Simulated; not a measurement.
# H9Br9, r2SCAN: a self-consistent calculation at fixed positions

Program: an electronic-structure code (development build), plane waves with its own PAW datasets. The cell is a slab in vacuum. It was generated, and needn't be a real material.

## Input

Lengths are in Å, energies in eV and positions fractional. Keys for the starting density, mixing and convergence are left out.

```yaml
crystal:
  lattice:
    - [3.998007, 0.0, 0.0]
    - [1.990482, -3.466523, 0.0]
    - [0.0, 0.0, 40.76782]
  atoms:
    - { symbol: H, position: [0.29267, 0.209563, 0.06042] }
    - { symbol: H, position: [0.591686, 0.572884, 0.137435] }
    - { symbol: H, position: [0.902549, 0.923053, 0.215739] }
    - { symbol: H, position: [0.242271, 0.22639, 0.297139] }
    - { symbol: H, position: [0.536558, 0.560012, 0.374831] }
    - { symbol: H, position: [0.915867, 0.864302, 0.454025] }
    - { symbol: H, position: [0.188798, 0.215989, 0.535732] }
    - { symbol: H, position: [0.556285, 0.531891, 0.612925] }
    - { symbol: H, position: [0.860229, 0.850963, 0.692512] }
    - { symbol: Br, position: [0.589871, 0.610691, 0.0201] }
    - { symbol: Br, position: [0.900037, 0.941104, 0.097637] }
    - { symbol: Br, position: [0.224506, 0.223971, 0.177924] }
    - { symbol: Br, position: [0.576062, 0.554763, 0.255268] }
    - { symbol: Br, position: [0.860596, 0.867948, 0.337702] }
    - { symbol: Br, position: [0.214919, 0.22075, 0.412059] }
    - { symbol: Br, position: [0.566364, 0.541837, 0.490994] }
    - { symbol: Br, position: [0.902176, 0.83066, 0.570892] }
    - { symbol: Br, position: [0.199835, 0.19381, 0.650053] }
kpoints:
  mp_grid: { grid: [5, 5, 1], shift: [0.0, 0.0, 0.0] }
magnetization:
  spin_polarized: false
scf:
  occupations: { method: fermi_dirac, width: 0.0106 }
  lower_state_search: "off"
hamiltonian:
  pseudopotentials: { kind: paw }
  xc: r2scan
basis:
  ecutwfc: 500
```

## Result

- Free energy: -25256.5855 eV per cell, -1403.1436 eV per atom (its zero depends on the PAW datasets)
- Energy extrapolated to zero smearing: -25256.5823 eV per cell
- Valence electrons: 72
- k-points at the start of the run: 13
- Spin: not polarised

Electrons near each atom are the smooth valence density's integral over a sphere (radii in Å: H 0.66, Br 1.40). The spheres may overlap, only waves up to 11 Å⁻¹ are summed, and the values aren't ionic charges.

| Atom | Electrons |
|---|---|
| H 1 | 0.31 |
| H 2 | 0.32 |
| H 3 | 0.31 |
| H 4 | 0.31 |
| H 5 | 0.31 |
| H 6 | 0.31 |
| H 7 | 0.32 |
| H 8 | 0.33 |
| H 9 | 0.37 |
| Br 10 | 5.77 |
| Br 11 | 5.81 |
| Br 12 | 5.81 |
| Br 13 | 5.81 |
| Br 14 | 5.81 |
| Br 15 | 5.82 |
| Br 16 | 5.82 |
| Br 17 | 5.80 |
| Br 18 | 5.76 |

Long-wave Fourier components of the smooth valence density, as its integral over the cell times exp(-iG·r), in electrons:

| h k l | d, Å | Re | Im |
|---|---|---|---|
| 0 0 1 | 40.768 | -13.7 | -21.7 |
| 0 0 2 | 20.384 | 6.88 | -14.0 |
| 0 0 3 | 13.589 | 4.45 | -1.04 |
| 0 0 4 | 10.192 | -3.05 | -2.89 |
| 0 0 5 | 8.154 | 3.16 | -6.40 |
| 0 0 6 | 6.795 | 3.87 | -2.12 |
| 0 0 7 | 5.824 | -1.63 | -0.06 |
| 0 0 8 | 5.096 | 1.76 | -3.47 |
| 0 0 9 | 4.530 | 4.81 | -1.94 |
| 0 0 10 | 4.077 | 0.58 | 2.46 |
| 0 0 11 | 3.706 | 2.49 | -4.99 |
| 1 0 0 | 3.467 | 0.92 | 1.62 |
| 0 1 0 | 3.466 | 0.34 | 1.19 |
| 1 1 0 | 3.460 | -2.18 | -2.82 |

This state isn't known to be the ground state.
